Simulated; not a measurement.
# MgSi2, PBE: a self-consistent calculation at fixed positions

Program: an electronic-structure code (development build), plane waves with its own PAW datasets. The cell is a known structure type with other elements put in, then strained and with its atoms displaced. It was generated, and needn't be a real material.

## Input

Lengths are in Å, energies in eV and positions fractional. Keys for the starting density, mixing and convergence are left out.

```yaml
crystal:
  lattice:
    - [1.839671, 3.301836, -0.052748]
    - [-1.803407, 3.280899, 0.005451]
    - [-0.066362, -0.031137, 4.208185]
  atoms:
    - { symbol: Mg, position: [0.944608, 0.045414, 0.009045] }
    - { symbol: Si, position: [0.35142, 0.280143, 0.511372] }
    - { symbol: Si, position: [0.678839, 0.675805, 0.516364] }
kpoints:
  mp_grid: { grid: [6, 6, 4], shift: [0.0, 0.0, 0.0] }
magnetization:
  spin_polarized: false
scf:
  occupations: { method: fermi_dirac }
  lower_state_search: "off"
hamiltonian:
  pseudopotentials: { kind: paw }
  xc: pbe
basis:
  ecutwfc: 420
```

## Result

- Free energy: -3193.2729 eV per cell, -1064.4243 eV per atom (its zero depends on the PAW datasets)
- Energy extrapolated to zero smearing: -3193.2527 eV per cell
- Valence electrons: 18
- k-points at the start of the run: 76
- Spin: not polarised

Electrons near each atom are the smooth valence density's integral over a sphere (radii in Å: Mg 1.40, Si 1.40). The spheres may overlap, only waves up to 11 Å⁻¹ are summed, and the values aren't ionic charges.

| Atom | Electrons |
|---|---|
| Mg 1 | 8.90 |
| Si 2 | 4.06 |
| Si 3 | 4.06 |

Long-wave Fourier components of the smooth valence density, as its integral over the cell times exp(-iG·r), in electrons:

| h k l | d, Å | Re | Im |
|---|---|---|---|
| 0 0 1 | 4.206 | 3.80 | -0.08 |
| 1 1 0 | 3.291 | 5.46 | 0.38 |
| 1 0 0 | 3.201 | 5.43 | 2.64 |
| 0 1 0 | 3.172 | 6.17 | -2.17 |
| 1 1 -1 | 2.610 | 7.47 | 0.91 |
| 1 0 -1 | 2.591 | 6.77 | 2.60 |
| 1 1 1 | 2.574 | 7.45 | 0.00 |
| 0 1 1 | 2.558 | 6.47 | -2.19 |
| 0 1 -1 | 2.508 | 6.60 | -1.41 |
| 1 0 1 | 2.506 | 6.76 | 1.76 |
| 0 0 2 | 2.103 | 6.21 | -0.73 |
| 2 1 0 | 1.888 | 4.93 | 2.22 |
| 1 2 0 | 1.870 | 5.14 | -1.26 |
| 1 -1 0 | 1.821 | 3.97 | 3.30 |

This state isn't known to be the ground state.
